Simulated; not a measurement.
# ClSi2Ni2, r2SCAN: a self-consistent calculation at fixed positions

Program: an electronic-structure code (development build), plane waves with its own PAW datasets. The cell is a known structure type with other elements put in, then strained and with its atoms displaced. It was generated, and needn't be a real material.

## Input

Lengths are in Å, energies in eV and positions fractional. Keys for the starting density, mixing and convergence are left out.

```yaml
crystal:
  lattice:
    - [-0.002908, 3.810765, 0.008302]
    - [3.819955, -0.002908, 0.018218]
    - [1.88501, 1.893213, -4.916446]
  atoms:
    - { symbol: Cl, position: [0.977102, 0.953941, 0.987449] }
    - { symbol: Si, position: [0.362077, 0.374463, 0.244203] }
    - { symbol: Si, position: [0.652633, 0.58987, 0.76536] }
    - { symbol: Ni, position: [0.710679, 0.226919, 0.493811] }
    - { symbol: Ni, position: [0.234885, 0.717683, 0.503432] }
kpoints:
  mp_grid: { grid: [5, 5, 4], shift: [0.0, 0.5, 0.0] }
magnetization:
  spin_polarized: false
scf:
  occupations: { method: fermi_dirac }
  lower_state_search: "off"
hamiltonian:
  pseudopotentials: { kind: paw }
  xc: r2scan
basis:
  ecutwfc: 500
```

## Result

- Free energy: -14051.7499 eV per cell, -2810.3500 eV per atom (its zero depends on the PAW datasets)
- Energy extrapolated to zero smearing: -14051.6973 eV per cell
- Valence electrons: 51
- k-points at the start of the run: 51
- Spin: not polarised

Electrons near each atom are the smooth valence density's integral over a sphere (radii in Å: Cl 1.28, Si 1.40, Ni 1.38). The spheres may overlap, only waves up to 11 Å⁻¹ are summed, and the values aren't ionic charges.

| Atom | Electrons |
|---|---|
| Cl 1 | 6.21 |
| Si 2 | 3.67 |
| Si 3 | 3.61 |
| Ni 4 | 17.97 |
| Ni 5 | 18.02 |

Long-wave Fourier components of the smooth valence density, as its integral over the cell times exp(-iG·r), in electrons:

| h k l | d, Å | Re | Im |
|---|---|---|---|
| 0 0 1 | 4.929 | -26.5 | 0.11 |
| 0 1 0 | 3.573 | 0.80 | 0.78 |
| 1 0 0 | 3.560 | 0.13 | 0.31 |
| 0 1 1 | 3.550 | 1.86 | 1.34 |
| 1 0 1 | 3.549 | 4.63 | 1.69 |
| 1 -1 0 | 2.700 | -21.2 | -0.62 |
| 1 1 1 | 2.696 | -20.0 | -7.45 |
| 0 1 -1 | 2.503 | 4.60 | 0.86 |
| 1 0 -1 | 2.494 | 4.38 | 0.29 |
| 1 0 2 | 2.483 | -0.32 | 0.04 |
| 0 1 2 | 2.480 | 3.72 | 1.28 |
| 0 0 2 | 2.465 | 26.0 | 0.88 |
| 1 1 0 | 2.375 | 24.5 | 9.10 |
| 1 -1 1 | 2.372 | 26.1 | -0.04 |

This state isn't known to be the ground state.
